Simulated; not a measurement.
# C5NH5, a composed functional: a self-consistent calculation at fixed positions

Program: an electronic-structure code (development build), plane waves with its own PAW datasets. The system is an isolated atom, molecule or cluster in a periodic box.

## Input

Lengths are in Å, energies in eV and positions fractional. Keys for the starting density, mixing and convergence are left out.

```yaml
crystal:
  lattice:
    - [12.702123, 0.0, 0.0]
    - [0.0, 13.190148, 0.0]
    - [0.0, 0.0, 11.353184]
  atoms:
    - { symbol: C, position: [0.462702438, 0.401418086, 0.500593009] }
    - { symbol: C, position: [0.409403525, 0.47617483, 0.571070672] }
    - { symbol: "N", position: [0.445615221, 0.570586686, 0.572079117] }
    - { symbol: C, position: [0.530772077, 0.601172134, 0.511437206] }
    - { symbol: C, position: [0.588140801, 0.530577034, 0.442063476] }
    - { symbol: C, position: [0.554391022, 0.424035627, 0.432687494] }
    - { symbol: H, position: [0.428362895, 0.330226263, 0.499526974] }
    - { symbol: H, position: [0.34291381, 0.453268102, 0.61634257] }
    - { symbol: H, position: [0.559525651, 0.669773737, 0.520741041] }
    - { symbol: H, position: [0.65708619, 0.548143295, 0.390984068] }
    - { symbol: H, position: [0.596193433, 0.369131891, 0.38365743] }
kpoints:
  mp_grid: { grid: [1, 1, 1], shift: [0.0, 0.0, 0.0] }
magnetization:
  spin_polarized: false
scf:
  occupations: { method: fermi_dirac }
  lower_state_search: "off"
hamiltonian:
  pseudopotentials: { kind: paw }
  xc: { exchange: r2scan, correlation: pbe }
basis:
  ecutwfc: 500
```

## Result

- Free energy: -1722.6184 eV per cell, -156.6017 eV per atom (its zero depends on the PAW datasets)
- Energy extrapolated to zero smearing: -1722.6184 eV per cell
- Valence electrons: 30
- k-points at the start of the run: 1
- Spin: not polarised

Electrons near each atom are the smooth valence density's integral over a sphere (radii in Å: C 1.06, N 1.02, H 0.66). The spheres may overlap, only waves up to 11 Å⁻¹ are summed, and the values aren't ionic charges.

| Atom | Electrons |
|---|---|
| C 1 | 4.63 |
| C 2 | 4.85 |
| N 3 | 5.51 |
| C 4 | 4.89 |
| C 5 | 4.54 |
| C 6 | 4.53 |
| H 7 | 0.96 |
| H 8 | 0.96 |
| H 9 | 1.04 |
| H 10 | 0.90 |
| H 11 | 0.92 |

Long-wave Fourier components of the smooth valence density, as its integral over the cell times exp(-iG·r), in electrons:

| h k l | d, Å | Re | Im |
|---|---|---|---|
| 0 1 0 | 13.190 | -25.3 | -0.05 |
| 1 0 0 | 12.702 | -26.1 | -0.16 |
| 0 0 1 | 11.353 | -26.7 | 0.75 |
| 1 1 0 | 9.149 | 20.9 | 0.18 |
| 1 -1 0 | 9.149 | 22.9 | 0.28 |
| 0 1 1 | 8.605 | 21.0 | -0.79 |
| 0 1 -1 | 8.605 | 24.0 | 0.72 |
| 1 0 1 | 8.465 | 27.4 | -0.59 |
| 1 0 -1 | 8.465 | 19.4 | 0.84 |
| 1 1 1 | 7.124 | -20.7 | 0.46 |
| 1 1 -1 | 7.124 | -16.4 | -0.59 |
| 1 -1 1 | 7.124 | -25.7 | 0.59 |
| 1 -1 -1 | 7.124 | -15.4 | -1.15 |
| 0 2 0 | 6.595 | 14.4 | -0.23 |

This state isn't known to be the ground state.
